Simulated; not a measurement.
# BaBi2As2, PBE: a self-consistent calculation at fixed positions

Program: an electronic-structure code (development build), plane waves with its own PAW datasets. The cell is a known structure type with other elements put in, then strained and with its atoms displaced. It was generated, and needn't be a real material.

## Input

Lengths are in Å, energies in eV and positions fractional. Keys for the starting density, mixing and convergence are left out.

```yaml
crystal:
  lattice:
    - [-0.046891, 5.078503, 0.030415]
    - [4.956117, -0.046891, 0.059715]
    - [2.384115, 2.479898, -5.953375]
  atoms:
    - { symbol: Ba, position: [0.016078, 0.968572, 0.021769] }
    - { symbol: Bi, position: [0.72492, 0.211649, 0.503095] }
    - { symbol: Bi, position: [0.199286, 0.660451, 0.579396] }
    - { symbol: As, position: [0.337068, 0.414834, 0.222271] }
    - { symbol: As, position: [0.614268, 0.648031, 0.742083] }
kpoints:
  mp_grid: { grid: [4, 4, 3], shift: [0.0, 0.5, 0.0] }
magnetization:
  spin_polarized: false
scf:
  occupations: { method: fermi_dirac }
  lower_state_search: "off"
hamiltonian:
  pseudopotentials: { kind: paw }
  xc: pbe
basis:
  ecutwfc: 420
```

## Result

- Free energy: -40455.4251 eV per cell, -8091.0850 eV per atom (its zero depends on the PAW datasets)
- Energy extrapolated to zero smearing: -40455.3689 eV per cell
- Valence electrons: 70
- k-points at the start of the run: 24
- Spin: not polarised

Electrons near each atom are the smooth valence density's integral over a sphere (radii in Å: Ba 1.40, Bi 1.40, As 1.40). The spheres may overlap, only waves up to 11 Å⁻¹ are summed, and the values aren't ionic charges.

| Atom | Electrons |
|---|---|
| Ba 1 | 7.35 |
| Bi 2 | 12.85 |
| Bi 3 | 12.90 |
| As 4 | 13.86 |
| As 5 | 14.06 |

Long-wave Fourier components of the smooth valence density, as its integral over the cell times exp(-iG·r), in electrons:

| h k l | d, Å | Re | Im |
|---|---|---|---|
| 0 0 1 | 5.997 | -14.6 | 5.37 |
| 1 0 0 | 4.697 | -8.16 | -2.76 |
| 1 0 1 | 4.655 | -10.0 | -6.70 |
| 0 1 0 | 4.618 | -15.6 | 3.38 |
| 0 1 1 | 4.541 | -13.5 | 1.62 |
| 1 -1 0 | 3.580 | 6.66 | 9.32 |
| 1 1 1 | 3.513 | 9.27 | -5.57 |
| 1 0 -1 | 3.160 | 14.2 | -1.80 |
| 0 1 -1 | 3.148 | 20.8 | 1.33 |
| 1 0 2 | 3.123 | 7.63 | 4.58 |
| 1 -1 1 | 3.086 | 20.9 | -5.93 |
| 0 1 2 | 3.075 | 22.0 | -0.37 |
| 1 1 0 | 3.066 | 15.4 | 9.68 |
| 1 -1 -1 | 3.062 | 17.8 | 0.59 |

This state isn't known to be the ground state.
